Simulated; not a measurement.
# P2Pd2Sr, r2SCAN: a self-consistent calculation at fixed positions

Program: an electronic-structure code (development build), plane waves with its own PAW datasets. The cell matches entry 1538576 of the Crystallography Open Database, at 0.991 times its volume per atom.

## Input

Lengths are in Å, energies in eV and positions fractional. Keys for the starting density, mixing and convergence are left out.

```yaml
crystal:
  lattice:
    - [0.0, 4.228037, 0.0]
    - [4.228037, 0.0, 0.0]
    - [2.114019, 2.114019, -4.844647]
  atoms:
    - { symbol: P, position: [0.386, 0.386, 0.228] }
    - { symbol: P, position: [0.614, 0.614, 0.772] }
    - { symbol: Pd, position: [0.75, 0.25, 0.5] }
    - { symbol: Pd, position: [0.25, 0.75, 0.5] }
    - { symbol: Sr, position: [0.0, 0.0, 0.0] }
kpoints:
  mp_grid: { grid: [5, 5, 4], shift: [0.0, 0.0, 0.5] }
magnetization:
  spin_polarized: false
scf:
  occupations: { method: fermi_dirac }
  lower_state_search: "off"
hamiltonian:
  pseudopotentials: { kind: paw }
  xc: r2scan
basis:
  ecutwfc: 500
```

## Result

- Free energy: -19049.4870 eV per cell, -3809.8974 eV per atom (its zero depends on the PAW datasets)
- Energy extrapolated to zero smearing: -19049.4554 eV per cell
- Valence electrons: 56
- k-points at the start of the run: 30
- Spin: not polarised

Electrons near each atom are the smooth valence density's integral over a sphere (radii in Å: P 1.39, Pd 1.40, Sr 1.40). The spheres may overlap, only waves up to 11 Å⁻¹ are summed, and the values aren't ionic charges.

| Atom | Electrons |
|---|---|
| P 1 | 4.86 |
| P 2 | 4.86 |
| Pd 3 | 17.50 |
| Pd 4 | 17.50 |
| Sr 5 | 8.14 |

Long-wave Fourier components of the smooth valence density, as its integral over the cell times exp(-iG·r), in electrons:

| h k l | d, Å | Re | Im |
|---|---|---|---|
| 0 0 1 | 4.845 | -22.2 | 0.00 |
| 0 1 1 | 3.875 | 1.91 | 0.00 |
| 1 0 1 | 3.875 | 1.91 | 0.00 |
| 0 1 0 | 3.875 | 1.92 | 0.00 |
| 1 0 0 | 3.875 | 1.92 | 0.00 |
| 1 1 1 | 2.990 | -15.3 | 0.00 |
| 1 -1 0 | 2.990 | -15.3 | 0.00 |
| 0 1 2 | 2.567 | 4.97 | 0.00 |
| 0 1 -1 | 2.567 | 4.97 | 0.00 |
| 1 0 2 | 2.567 | 4.97 | 0.00 |
| 1 0 -1 | 2.567 | 4.97 | 0.00 |
| 1 1 0 | 2.544 | 24.1 | 0.00 |
| 1 1 2 | 2.544 | 24.1 | 0.00 |
| 1 -1 1 | 2.544 | 24.1 | 0.00 |

This state isn't known to be the ground state.
